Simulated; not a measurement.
# Cd6Lu2, PBE: a self-consistent calculation at fixed positions

Program: an electronic-structure code (development build), plane waves with its own PAW datasets. The cell is disordered. It was generated, and needn't be a real material.

## Input

Lengths are in Å, energies in eV and positions fractional. Keys for the starting density, mixing and convergence are left out.

```yaml
crystal:
  lattice:
    - [5.401803, 0.655442, -0.282308]
    - [-1.043853, 6.112383, -0.067747]
    - [0.73033, -0.291638, 5.648354]
  atoms:
    - { symbol: Cd, position: [0.905592, 0.668398, 0.960274] }
    - { symbol: Cd, position: [0.626477, 0.160258, 0.591871] }
    - { symbol: Cd, position: [0.099591, 0.938649, 0.620837] }
    - { symbol: Cd, position: [0.925391, 0.11756, 0.057433] }
    - { symbol: Lu, position: [0.408456, 0.930092, 0.157516] }
    - { symbol: Lu, position: [0.050353, 0.465534, 0.440582] }
    - { symbol: Cd, position: [0.564308, 0.408328, 0.208337] }
    - { symbol: Cd, position: [0.451063, 0.5543, 0.783175] }
kpoints:
  mp_grid: { grid: [4, 3, 3], shift: [0.5, 0.5, 0.5] }
magnetization:
  spin_polarized: false
scf:
  occupations: { method: fermi_dirac }
  lower_state_search: "off"
hamiltonian:
  pseudopotentials: { kind: paw }
  xc: pbe
basis:
  ecutwfc: 420
```

## Result

- Free energy: -78990.7906 eV per cell, -9873.8488 eV per atom (its zero depends on the PAW datasets)
- Energy extrapolated to zero smearing: -78990.7090 eV per cell
- Valence electrons: 170
- k-points at the start of the run: 18
- Spin: not polarised

Electrons near each atom are the smooth valence density's integral over a sphere (radii in Å: Cd 1.40, Lu 1.40). The spheres may overlap, only waves up to 11 Å⁻¹ are summed, and the values aren't ionic charges.

| Atom | Electrons |
|---|---|
| Cd 1 | 18.89 |
| Cd 2 | 18.81 |
| Cd 3 | 18.83 |
| Cd 4 | 18.90 |
| Lu 5 | 22.81 |
| Lu 6 | 22.81 |
| Cd 7 | 18.95 |
| Cd 8 | 18.84 |

Long-wave Fourier components of the smooth valence density, as its integral over the cell times exp(-iG·r), in electrons:

| h k l | d, Å | Re | Im |
|---|---|---|---|
| 0 1 0 | 6.174 | -2.88 | -3.94 |
| 0 0 1 | 5.671 | 5.84 | -6.30 |
| 1 0 0 | 5.431 | 1.75 | 2.83 |
| 0 1 -1 | 4.353 | 19.5 | 19.2 |
| 1 -1 0 | 4.166 | -15.4 | -14.1 |
| 1 0 1 | 4.058 | -7.57 | 20.3 |
| 0 1 1 | 4.020 | -5.10 | 16.6 |
| 1 1 0 | 3.995 | 21.3 | 1.87 |
| 1 0 -1 | 3.799 | -7.35 | 5.48 |
| 1 -1 1 | 3.538 | 21.5 | 19.7 |
| 1 1 -1 | 3.271 | 23.1 | -34.1 |
| 1 1 1 | 3.261 | -11.7 | 2.07 |
| 1 -1 -1 | 3.202 | 21.2 | -20.9 |
| 0 2 0 | 3.087 | 41.1 | -3.68 |

This state isn't known to be the ground state.
